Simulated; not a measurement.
# F6Ga2, a composed functional: a self-consistent calculation at fixed positions

Program: an electronic-structure code (development build), plane waves with its own PAW datasets. The cell is a known structure type with other elements put in, at an estimated volume, with no exact symmetry. It was generated, and needn't be a real material.

## Input

Lengths are in Å, energies in eV and positions fractional. Keys for the starting density, mixing and convergence are left out.

```yaml
crystal:
  lattice:
    - [1.3335002, -4.1710818, -5.702e-05]
    - [-1.601e-05, 2.29853707, -3.72785258]
    - [5.85924781, 4.17087072, -4.202e-05]
  atoms:
    - { symbol: F, position: [0.810266, 0.718909, 0.747268] }
    - { symbol: F, position: [0.228112, 0.333733, 0.729894] }
    - { symbol: F, position: [0.729074, 0.229985, 0.74739] }
    - { symbol: F, position: [0.155351, 0.232301, 0.25839] }
    - { symbol: F, position: [0.753519, 0.680305, 0.262671] }
    - { symbol: F, position: [0.288778, 0.814387, 0.225545] }
    - { symbol: Ga, position: [0.006797, 0.006489, 0.996524] }
    - { symbol: Ga, position: [0.458543, 0.467396, 0.497067] }
kpoints:
  mp_grid: { grid: [5, 5, 3], shift: [0.5, 0.5, 0.0] }
magnetization:
  spin_polarized: false
scf:
  occupations: { method: fermi_dirac }
  lower_state_search: "off"
hamiltonian:
  pseudopotentials: { kind: paw }
  xc: { exchange: { rpbe: 0.26, slater: 0.74 }, correlation: lyp }
basis:
  ecutwfc: 420
```

## Result

- Free energy: -12153.5670 eV per cell, -1519.1959 eV per atom (its zero depends on the PAW datasets)
- Energy extrapolated to zero smearing: -12153.5278 eV per cell
- Valence electrons: 68
- k-points at the start of the run: 38
- Spin: not polarised

Electrons near each atom are the smooth valence density's integral over a sphere (radii in Å: F 0.96, Ga 1.40). The spheres may overlap, only waves up to 11 Å⁻¹ are summed, and the values aren't ionic charges.

| Atom | Electrons |
|---|---|
| F 1 | 6.60 |
| F 2 | 6.64 |
| F 3 | 6.63 |
| F 4 | 6.63 |
| F 5 | 6.60 |
| F 6 | 6.63 |
| Ga 7 | 11.73 |
| Ga 8 | 11.83 |

Long-wave Fourier components of the smooth valence density, as its integral over the cell times exp(-iG·r), in electrons:

| h k l | d, Å | Re | Im |
|---|---|---|---|
| 0 0 1 | 6.733 | -0.94 | 0.06 |
| 0 1 0 | 3.728 | -2.72 | -2.62 |
| 1 0 0 | 3.728 | 4.60 | -2.15 |
| 1 -1 -1 | 3.727 | -1.02 | -0.04 |
| 0 1 1 | 3.551 | 29.6 | -0.43 |
| 1 -1 0 | 3.551 | 27.4 | 0.06 |
| 1 0 -1 | 3.550 | 28.3 | 0.95 |
| 0 0 2 | 3.367 | -15.6 | -1.33 |
| 0 1 -1 | 3.033 | 9.31 | 5.87 |
| 1 0 1 | 3.033 | 7.53 | 1.92 |
| 1 -1 -2 | 3.032 | 9.37 | -1.71 |
| 0 1 2 | 2.765 | 2.91 | -1.89 |
| 1 -1 1 | 2.765 | -3.01 | -1.81 |
| 1 0 -2 | 2.765 | -0.58 | -4.11 |

This state isn't known to be the ground state.
